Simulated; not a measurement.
# SbP2F8Cs, LDA with spin-orbit coupling: a self-consistent calculation at fixed positions

Program: an electronic-structure code (development build), plane waves with its own PAW datasets. The cell is a known structure type with other elements put in, at an estimated volume. It was generated, and needn't be a real material.

## Input

Lengths are in Å, energies in eV and positions fractional. Keys for the starting density, mixing and convergence are left out.

```yaml
crystal:
  lattice:
    - [5.004421, 0.0, 0.0]
    - [-2.502211, 4.33396, 0.0]
    - [0.0, 0.0, 9.569869]
  atoms:
    - { symbol: Sb, position: [0.0, 0.0, 0.5] }
    - { symbol: P, position: [0.33333, 0.66667, 0.6881] }
    - { symbol: P, position: [0.66667, 0.33333, 0.3119] }
    - { symbol: F, position: [0.33333, 0.66667, 0.848] }
    - { symbol: F, position: [0.66667, 0.33333, 0.152] }
    - { symbol: F, position: [0.351, 0.056, 0.3754] }
    - { symbol: F, position: [0.944, 0.295, 0.3754] }
    - { symbol: F, position: [0.705, 0.649, 0.3754] }
    - { symbol: F, position: [0.649, 0.944, 0.6246] }
    - { symbol: F, position: [0.056, 0.705, 0.6246] }
    - { symbol: F, position: [0.295, 0.351, 0.6246] }
    - { symbol: Cs, position: [0.0, 0.0, 0.0] }
kpoints:
  mp_grid: { grid: [4, 4, 2], shift: [0.0, 0.0, 0.5] }
magnetization:
  noncollinear: true
  spin_orbit: true
scf:
  occupations: { method: fermi_dirac, width: 0.0941 }
hamiltonian:
  pseudopotentials: { kind: paw_fr }
  xc: lda
basis:
  ecutwfc: 420
```

## Result

- Free energy: -19633.5604 eV per cell, -1636.1300 eV per atom (its zero depends on the PAW datasets)
- Energy extrapolated to zero smearing: -19633.4748 eV per cell
- Valence electrons: 90
- k-points at the start of the run: 6
- Spin: spinor wavefunctions, with every site's spin moment under 0.01 μB

Electrons near each atom are the smooth valence density's integral over a sphere (radii in Å: Sb 1.40, P 1.39, F 0.96, Cs 1.40). The spheres may overlap, only waves up to 11 Å⁻¹ are summed, and the values aren't ionic charges.

| Atom | Electrons |
|---|---|
| Sb 1 | 13.91 |
| P 2 | 9.20 |
| P 3 | 9.20 |
| F 4 | 6.84 |
| F 5 | 6.84 |
| F 6 | 6.88 |
| F 7 | 6.88 |
| F 8 | 6.88 |
| F 9 | 6.88 |
| F 10 | 6.88 |
| F 11 | 6.88 |
| Cs 12 | 6.67 |

Long-wave Fourier components of the smooth valence density, as its integral over the cell times exp(-iG·r), in electrons:

| h k l | d, Å | Re | Im |
|---|---|---|---|
| 0 0 1 | 9.570 | -30.5 | 0.00 |
| 0 0 2 | 4.785 | 8.74 | 0.00 |
| 1 -1 0 | 4.334 | 8.07 | 0.00 |
| 0 1 0 | 4.334 | 8.07 | 0.00 |
| 1 0 0 | 4.334 | 8.07 | 0.00 |
| 1 -1 1 | 3.948 | -25.8 | 0.00 |
| 1 -1 -1 | 3.948 | 7.45 | 0.00 |
| 0 1 1 | 3.948 | -25.8 | 0.00 |
| 0 1 -1 | 3.948 | 7.45 | 0.00 |
| 1 0 1 | 3.948 | 7.45 | 0.00 |
| 1 0 -1 | 3.948 | -25.8 | 0.00 |
| 1 -1 2 | 3.212 | 14.6 | 0.00 |
| 1 -1 -2 | 3.212 | 17.4 | 0.00 |
| 0 1 2 | 3.212 | 14.6 | 0.00 |

This state isn't known to be the ground state.
